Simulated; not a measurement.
# Cl24Li8, r2SCAN: a self-consistent calculation at fixed positions

Program: an electronic-structure code (development build), plane waves with its own PAW datasets. The cell is a slab in vacuum. It was generated, and needn't be a real material.

## Input

Lengths are in Å, energies in eV and positions fractional. Keys for the starting density, mixing and convergence are left out.

```yaml
crystal:
  lattice:
    - [8.675876, 0.0, 0.0]
    - [-0.085946, 5.881192, 0.0]
    - [0.0, 0.0, 30.23483854]
  atoms:
    - { symbol: Cl, position: [0.734528, 0.333404, 0.4443415] }
    - { symbol: Cl, position: [0.761969, 0.345283, 0.68461925] }
    - { symbol: Cl, position: [0.744645, 0.148069, 0.33616002] }
    - { symbol: Cl, position: [0.782614, 0.17027, 0.56933129] }
    - { symbol: Cl, position: [0.240752, 0.855032, 0.31067434] }
    - { symbol: Cl, position: [0.254536, 0.870376, 0.54150538] }
    - { symbol: Cl, position: [0.257235, 0.635919, 0.43020177] }
    - { symbol: Cl, position: [0.264775, 0.564461, 0.66942122] }
    - { symbol: Cl, position: [0.939029, 0.8507, 0.47892821] }
    - { symbol: Cl, position: [0.922495, 0.847503, 0.7095435] }
    - { symbol: Cl, position: [0.957106, 0.598297, 0.36842777] }
    - { symbol: Cl, position: [0.946369, 0.632315, 0.60117146] }
    - { symbol: Cl, position: [0.464554, 0.374632, 0.28810447] }
    - { symbol: Cl, position: [0.486811, 0.311843, 0.52520182] }
    - { symbol: Cl, position: [0.43526, 0.151654, 0.39921831] }
    - { symbol: Cl, position: [0.429995, 0.115218, 0.63422269] }
    - { symbol: Li, position: [0.743295, 0.96958, 0.43206718] }
    - { symbol: Li, position: [0.763096, 0.925904, 0.65919026] }
    - { symbol: Li, position: [0.76967, 0.538267, 0.31665323] }
    - { symbol: Li, position: [0.768079, 0.525084, 0.54453774] }
    - { symbol: Li, position: [0.260737, 0.516328, 0.33084414] }
    - { symbol: Li, position: [0.235317, 0.447028, 0.57581964] }
    - { symbol: Li, position: [0.256468, 0.002724, 0.45645283] }
    - { symbol: Li, position: [0.248631, 0.027414, 0.68961937] }
    - { symbol: Cl, position: [0.551637, 0.841701, 0.4800432] }
    - { symbol: Cl, position: [0.568159, 0.795499, 0.71886736] }
    - { symbol: Cl, position: [0.581371, 0.640362, 0.36541982] }
    - { symbol: Cl, position: [0.604792, 0.639698, 0.59369647] }
    - { symbol: Cl, position: [0.083329, 0.393591, 0.28113264] }
    - { symbol: Cl, position: [0.080438, 0.308343, 0.51072271] }
    - { symbol: Cl, position: [0.075747, 0.120245, 0.40368457] }
    - { symbol: Cl, position: [0.066551, 0.152753, 0.64040159] }
kpoints:
  mp_grid: { grid: [2, 3, 1], shift: [0.0, 0.0, 0.0] }
magnetization:
  spin_polarized: false
scf:
  occupations: { method: cold, width: 0.2383 }
  lower_state_search: "off"
hamiltonian:
  pseudopotentials: { kind: paw }
  xc: r2scan
efield:
  axis: 3
  dipole_correction: true
  amplitude: 0.052
basis:
  ecutwfc: 500
```

## Result

- Free energy: -27659.0011 eV per cell, -864.3438 eV per atom (its zero depends on the PAW datasets)
- Energy extrapolated to zero smearing: -27659.0097 eV per cell
- Valence electrons: 192
- k-points at the start of the run: 4
- Spin: not polarised

Electrons near each atom are the smooth valence density's integral over a sphere (radii in Å: Cl 1.28, Li 1.40). The spheres may overlap, only waves up to 11 Å⁻¹ are summed, and the values aren't ionic charges.

| Atom | Electrons |
|---|---|
| Cl 1 | 6.01 |
| Cl 2 | 5.92 |
| Cl 3 | 6.00 |
| Cl 4 | 6.00 |
| Cl 5 | 6.00 |
| Cl 6 | 5.99 |
| Cl 7 | 5.99 |
| Cl 8 | 5.97 |
| Cl 9 | 6.00 |
| Cl 10 | 6.03 |
| Cl 11 | 5.99 |
| Cl 12 | 6.02 |
| Cl 13 | 5.98 |
| Cl 14 | 5.94 |
| Cl 15 | 5.95 |
| Cl 16 | 6.00 |
| Li 17 | 2.94 |
| Li 18 | 2.78 |
| Li 19 | 2.80 |
| Li 20 | 3.00 |
| Li 21 | 3.10 |
| Li 22 | 2.36 |
| Li 23 | 2.78 |
| Li 24 | 2.58 |
| Cl 25 | 5.99 |
| Cl 26 | 5.95 |
| Cl 27 | 6.00 |
| Cl 28 | 6.02 |
| Cl 29 | 6.00 |
| Cl 30 | 5.98 |
| Cl 31 | 5.96 |
| Cl 32 | 6.00 |

Long-wave Fourier components of the smooth valence density, as its integral over the cell times exp(-iG·r), in electrons:

| h k l | d, Å | Re | Im |
|---|---|---|---|
| 0 0 1 | 30.235 | -129 | -0.59 |
| 0 0 2 | 15.117 | 12.6 | 1.19 |
| 0 0 3 | 10.078 | 40.3 | -2.12 |
| 1 0 0 | 8.675 | 0.61 | 1.81 |
| 1 0 1 | 8.338 | -9.99 | -0.23 |
| 1 0 -1 | 8.338 | 8.90 | -3.22 |
| 0 0 4 | 7.559 | -12.2 | 2.94 |
| 1 0 2 | 7.524 | 3.17 | -1.63 |
| 1 0 -2 | 7.524 | -3.42 | 3.64 |
| 1 0 3 | 6.575 | 8.12 | 1.92 |
| 1 0 -3 | 6.575 | -5.28 | -0.30 |
| 0 0 5 | 6.047 | -20.8 | -2.28 |
| 0 1 0 | 5.881 | -3.81 | -1.89 |
| 0 1 1 | 5.773 | -8.87 | 13.6 |

This state isn't known to be the ground state.
